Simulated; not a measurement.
# Mo4La4In4, PBEsol with spin-orbit coupling: a self-consistent calculation at fixed positions

Program: an electronic-structure code (development build), plane waves with its own PAW datasets. The cell is a known structure type with other elements put in, at an estimated volume. It was generated, and needn't be a real material.

## Input

Lengths are in Å, energies in eV and positions fractional. Keys for the starting density, mixing and convergence are left out.

```yaml
crystal:
  lattice:
    - [7.675769, 0.0, 0.0]
    - [0.0, 4.732243, 0.0]
    - [0.0, 0.0, 8.173515]
  atoms:
    - { symbol: Mo, position: [0.7073, 0.25, 0.5897] }
    - { symbol: Mo, position: [0.7927, 0.75, 0.0897] }
    - { symbol: Mo, position: [0.2073, 0.25, 0.9103] }
    - { symbol: Mo, position: [0.2927, 0.75, 0.4103] }
    - { symbol: La, position: [0.4948, 0.25, 0.1921] }
    - { symbol: La, position: [0.0052, 0.75, 0.6921] }
    - { symbol: La, position: [0.9948, 0.25, 0.3079] }
    - { symbol: La, position: [0.5052, 0.75, 0.8079] }
    - { symbol: In, position: [0.8219, 0.25, 0.9212] }
    - { symbol: In, position: [0.6781, 0.75, 0.4212] }
    - { symbol: In, position: [0.3219, 0.25, 0.5788] }
    - { symbol: In, position: [0.1781, 0.75, 0.0788] }
kpoints:
  mp_grid: { grid: [3, 4, 3], shift: [0.5, 0.0, 0.0] }
magnetization:
  noncollinear: true
  spin_orbit: true
scf:
  occupations: { method: fermi_dirac }
hamiltonian:
  pseudopotentials: { kind: paw_fr }
  xc: pbesol
basis:
  ecutwfc: 420
```

## Result

- Free energy: -66365.8104 eV per cell, -5530.4842 eV per atom (its zero depends on the PAW datasets)
- Energy extrapolated to zero smearing: -66365.5193 eV per cell
- Valence electrons: 152
- k-points at the start of the run: 12
- Spin: spinor wavefunctions, with every site's spin moment under 0.01 μB

Electrons near each atom are the smooth valence density's integral over a sphere (radii in Å: Mo 1.40, La 1.40, In 1.40). The spheres may overlap, only waves up to 11 Å⁻¹ are summed, and the values aren't ionic charges.

| Atom | Electrons |
|---|---|
| Mo 1 | 12.52 |
| Mo 2 | 12.52 |
| Mo 3 | 12.52 |
| Mo 4 | 12.52 |
| La 5 | 8.25 |
| La 6 | 8.25 |
| La 7 | 8.25 |
| La 8 | 8.25 |
| In 9 | 11.72 |
| In 10 | 11.72 |
| In 11 | 11.72 |
| In 12 | 11.72 |

Long-wave Fourier components of the smooth valence density, as its integral over the cell times exp(-iG·r), in electrons:

| h k l | d, Å | Re | Im |
|---|---|---|---|
| 1 0 1 | 5.595 | 15.8 | 0.00 |
| 1 0 -1 | 5.595 | 15.8 | 0.00 |
| 0 1 1 | 4.095 | 16.5 | 0.00 |
| 0 1 -1 | 4.095 | -16.5 | 0.00 |
| 0 0 2 | 4.087 | 19.7 | 0.00 |
| 2 0 0 | 3.838 | -32.9 | 0.00 |
| 1 1 1 | 3.613 | -2.32 | 0.00 |
| 1 1 -1 | 3.613 | -2.32 | 0.00 |
| 1 -1 1 | 3.613 | 2.32 | 0.00 |
| 1 -1 -1 | 3.613 | 2.32 | 0.00 |
| 1 0 2 | 3.607 | 5.01 | 0.00 |
| 1 0 -2 | 3.607 | -5.01 | 0.00 |
| 2 0 1 | 3.474 | -1.86 | 0.00 |
| 2 0 -1 | 3.474 | 1.86 | 0.00 |

A later search on this cell and these settings reached a lower state, so the state above isn't the ground state.
